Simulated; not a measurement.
# Eu4Si2Se8, PBE: a self-consistent calculation at fixed positions

Program: an electronic-structure code (development build), plane waves with its own PAW datasets. The cell is a known structure type with other elements put in, then strained and with its atoms displaced. It was generated, and needn't be a real material.

## Input

Lengths are in Å, energies in eV and positions fractional. Keys for the starting density, mixing and convergence are left out.

```yaml
crystal:
  lattice:
    - [6.834331, -0.135378, 0.019131]
    - [-0.137275, 6.915023, -0.018001]
    - [-2.914021, 0.036199, 8.314285]
  atoms:
    - { symbol: Eu, position: [0.295714, 0.240456, 0.086268] }
    - { symbol: Eu, position: [0.714783, 0.748803, 0.927402] }
    - { symbol: Eu, position: [0.202971, 0.254474, 0.541811] }
    - { symbol: Eu, position: [0.780395, 0.746955, 0.462155] }
    - { symbol: Si, position: [0.796488, 0.253949, 0.70654] }
    - { symbol: Si, position: [0.192251, 0.736703, 0.285067] }
    - { symbol: Se, position: [0.63658, 0.249236, 0.441472] }
    - { symbol: Se, position: [0.375927, 0.758621, 0.568884] }
    - { symbol: Se, position: [0.984954, 0.477376, 0.216539] }
    - { symbol: Se, position: [0.998138, 0.984874, 0.768766] }
    - { symbol: Se, position: [0.018638, 0.49803, 0.770145] }
    - { symbol: Se, position: [0.973401, 0.001522, 0.229675] }
    - { symbol: Se, position: [0.568235, 0.245968, 0.85603] }
    - { symbol: Se, position: [0.409874, 0.757414, 0.125233] }
kpoints:
  mp_grid: { grid: [3, 3, 2], shift: [0.0, 0.5, 0.0] }
magnetization:
  spin_polarized: false
scf:
  occupations: { method: fermi_dirac }
  lower_state_search: "off"
hamiltonian:
  pseudopotentials: { kind: paw }
  xc: pbe
basis:
  ecutwfc: 420
```

## Result

- Free energy: -80080.0228 eV per cell, -5720.0016 eV per atom (its zero depends on the PAW datasets)
- Energy extrapolated to zero smearing: -80078.1766 eV per cell
- Valence electrons: 204
- k-points at the start of the run: 10
- Spin: not polarised

Electrons near each atom are the smooth valence density's integral over a sphere (radii in Å: Eu 1.40, Si 1.40, Se 1.40). The spheres may overlap, only waves up to 11 Å⁻¹ are summed, and the values aren't ionic charges.

| Atom | Electrons |
|---|---|
| Eu 1 | 14.68 |
| Eu 2 | 14.69 |
| Eu 3 | 14.69 |
| Eu 4 | 14.69 |
| Si 5 | 3.81 |
| Si 6 | 3.58 |
| Se 7 | 15.12 |
| Se 8 | 15.01 |
| Se 9 | 15.17 |
| Se 10 | 15.11 |
| Se 11 | 15.18 |
| Se 12 | 15.08 |
| Se 13 | 15.07 |
| Se 14 | 15.06 |

Long-wave Fourier components of the smooth valence density, as its integral over the cell times exp(-iG·r), in electrons:

| h k l | d, Å | Re | Im |
|---|---|---|---|
| 0 0 1 | 8.322 | -3.55 | 1.52 |
| 0 1 0 | 6.911 | 1.79 | -0.99 |
| 1 0 0 | 6.452 | 14.1 | 1.95 |
| 1 0 -1 | 6.173 | 4.81 | -0.85 |
| 0 1 -1 | 5.330 | -5.62 | 2.56 |
| 0 1 1 | 5.303 | 5.58 | 1.30 |
| 1 -1 0 | 4.811 | 11.3 | 2.63 |
| 1 -1 -1 | 4.683 | 0.47 | -1.86 |
| 1 1 0 | 4.627 | -14.7 | 0.30 |
| 1 1 -1 | 4.529 | -0.66 | 1.30 |
| 1 0 1 | 4.442 | -9.23 | -3.16 |
| 1 0 -2 | 4.176 | -4.29 | 1.88 |
| 0 0 2 | 4.161 | -3.57 | -5.71 |
| 1 -1 1 | 3.788 | 12.6 | -1.72 |

This state isn't known to be the ground state.
